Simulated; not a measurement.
# BC2N, PBEsol: a self-consistent calculation at fixed positions

Program: an electronic-structure code (development build), plane waves with its own PAW datasets. The cell is strained, with displaced atoms. It was generated, and needn't be a real material.

## Input

Lengths are in Å, energies in eV and positions fractional. Keys for the starting density, mixing and convergence are left out.

```yaml
crystal:
  lattice:
    - [2.616757, 0.05346, 0.03197]
    - [0.052919, 2.37783, -0.015077]
    - [0.045364, -0.021612, 3.520086]
  atoms:
    - { symbol: B, position: [0.503945, 0.998868, 0.123167] }
    - { symbol: C, position: [0.999119, 0.995895, 0.860752] }
    - { symbol: C, position: [0.998598, 0.493413, 0.636357] }
    - { symbol: "N", position: [0.480571, 0.481602, 0.382901] }
kpoints:
  mp_grid: { grid: [7, 7, 5], shift: [0.0, 0.5, 0.5] }
magnetization:
  spin_polarized: false
scf:
  occupations: { method: fermi_dirac }
  lower_state_search: "off"
hamiltonian:
  pseudopotentials: { kind: paw }
  xc: pbesol
basis:
  ecutwfc: 420
```

## Result

- Free energy: -1024.8518 eV per cell, -256.2129 eV per atom (its zero depends on the PAW datasets)
- Energy extrapolated to zero smearing: -1024.8518 eV per cell
- Valence electrons: 16
- k-points at the start of the run: 123
- Spin: not polarised

Electrons near each atom are the smooth valence density's integral over a sphere (radii in Å: B 1.15, C 1.06, N 1.02). The spheres may overlap, only waves up to 11 Å⁻¹ are summed, and the values aren't ionic charges.

| Atom | Electrons |
|---|---|
| B 1 | 4.57 |
| C 2 | 5.01 |
| C 3 | 4.82 |
| N 4 | 5.51 |

Long-wave Fourier components of the smooth valence density, as the integral over the cell of the density times exp(-iG·r), in electrons:

| h k l | d, Å | Re | Im |
|---|---|---|---|
| 0 0 1 | 3.519 | -1.35 | 0.42 |
| 1 0 0 | 2.614 | -0.08 | -0.30 |
| 0 1 0 | 2.376 | -1.41 | -0.32 |
| 1 0 1 | 2.125 | 1.11 | 4.55 |
| 1 0 -1 | 2.073 | 1.47 | -3.92 |
| 0 1 -1 | 1.982 | 3.74 | -0.88 |
| 0 1 1 | 1.957 | 3.34 | 1.32 |
| 1 1 0 | 1.797 | 1.40 | 0.43 |
| 0 0 2 | 1.760 | -0.23 | 1.38 |
| 1 -1 0 | 1.722 | 1.32 | 0.03 |
| 1 1 1 | 1.605 | 0.01 | -0.92 |
| 1 1 -1 | 1.596 | -0.46 | 0.54 |
| 1 -1 1 | 1.563 | -0.26 | -0.74 |
| 1 -1 -1 | 1.531 | -0.23 | 0.68 |

This state isn't known to be the ground state.
